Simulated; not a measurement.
# FeIr2Se4, a composed functional: a self-consistent calculation at fixed positions

Program: an electronic-structure code (development build), plane waves with its own PAW datasets. The cell is a known structure type with other elements put in, at an estimated volume. It was generated, and needn't be a real material.

## Input

Lengths are in Å, energies in eV and positions fractional. Keys for the starting density, mixing and convergence are left out.

```yaml
crystal:
  lattice:
    - [3.720212, 0.0, 0.0]
    - [-1.860106, 3.221802, 0.0]
    - [0.0, 0.0, 12.274461]
  atoms:
    - { symbol: Fe, position: [0.0, 0.0, 0.5] }
    - { symbol: Ir, position: [0.3333, 0.6667, 0.2092] }
    - { symbol: Ir, position: [0.6667, 0.3333, 0.7908] }
    - { symbol: Se, position: [0.3333, 0.6667, 0.8694] }
    - { symbol: Se, position: [0.6667, 0.3333, 0.1306] }
    - { symbol: Se, position: [0.3333, 0.6667, 0.3927] }
    - { symbol: Se, position: [0.6667, 0.3333, 0.6073] }
kpoints:
  mp_grid: { grid: [6, 6, 2], shift: [0.0, 0.0, 0.5] }
magnetization:
  spin_polarized: false
scf:
  occupations: { method: cold, width: 0.1562 }
  lower_state_search: "off"
hamiltonian:
  pseudopotentials: { kind: paw }
  xc: { exchange: { rpbe: 0.45, slater: 0.55 }, correlation: lyp }
basis:
  ecutwfc: 420
```

## Result

- Free energy: -49504.0690 eV per cell, -7072.0099 eV per atom (its zero depends on the PAW datasets)
- Energy extrapolated to zero smearing: -49504.0744 eV per cell
- Valence electrons: 114
- k-points at the start of the run: 21
- Spin: not polarised

Electrons near each atom are the smooth valence density's integral over a sphere (radii in Å: Fe 1.40, Ir 1.40, Se 1.40). The spheres may overlap, only waves up to 11 Å⁻¹ are summed, and the values aren't ionic charges.

| Atom | Electrons |
|---|---|
| Fe 1 | 15.68 |
| Ir 2 | 16.27 |
| Ir 3 | 16.27 |
| Se 4 | 15.41 |
| Se 5 | 15.41 |
| Se 6 | 15.29 |
| Se 7 | 15.29 |

Long-wave Fourier components of the smooth valence density, as its integral over the cell times exp(-iG·r), in electrons:

| h k l | d, Å | Re | Im |
|---|---|---|---|
| 0 0 1 | 12.274 | -10.4 | 0.00 |
| 0 0 2 | 6.137 | -6.81 | 0.00 |
| 0 0 3 | 4.091 | -39.2 | 0.00 |
| 0 1 0 | 3.222 | -21.3 | 0.00 |
| 1 0 0 | 3.222 | -21.3 | 0.00 |
| 1 -1 0 | 3.222 | -21.4 | 0.00 |
| 0 1 1 | 3.116 | 1.99 | 0.00 |
| 0 1 -1 | 3.116 | -28.4 | 0.00 |
| 1 0 1 | 3.116 | -28.4 | 0.00 |
| 1 0 -1 | 3.116 | 1.99 | 0.00 |
| 1 -1 1 | 3.116 | 1.98 | 0.00 |
| 1 -1 -1 | 3.116 | -28.4 | 0.00 |
| 0 0 4 | 3.069 | -19.5 | 0.00 |
| 0 1 2 | 2.853 | -10.1 | 0.00 |

This state isn't known to be the ground state.
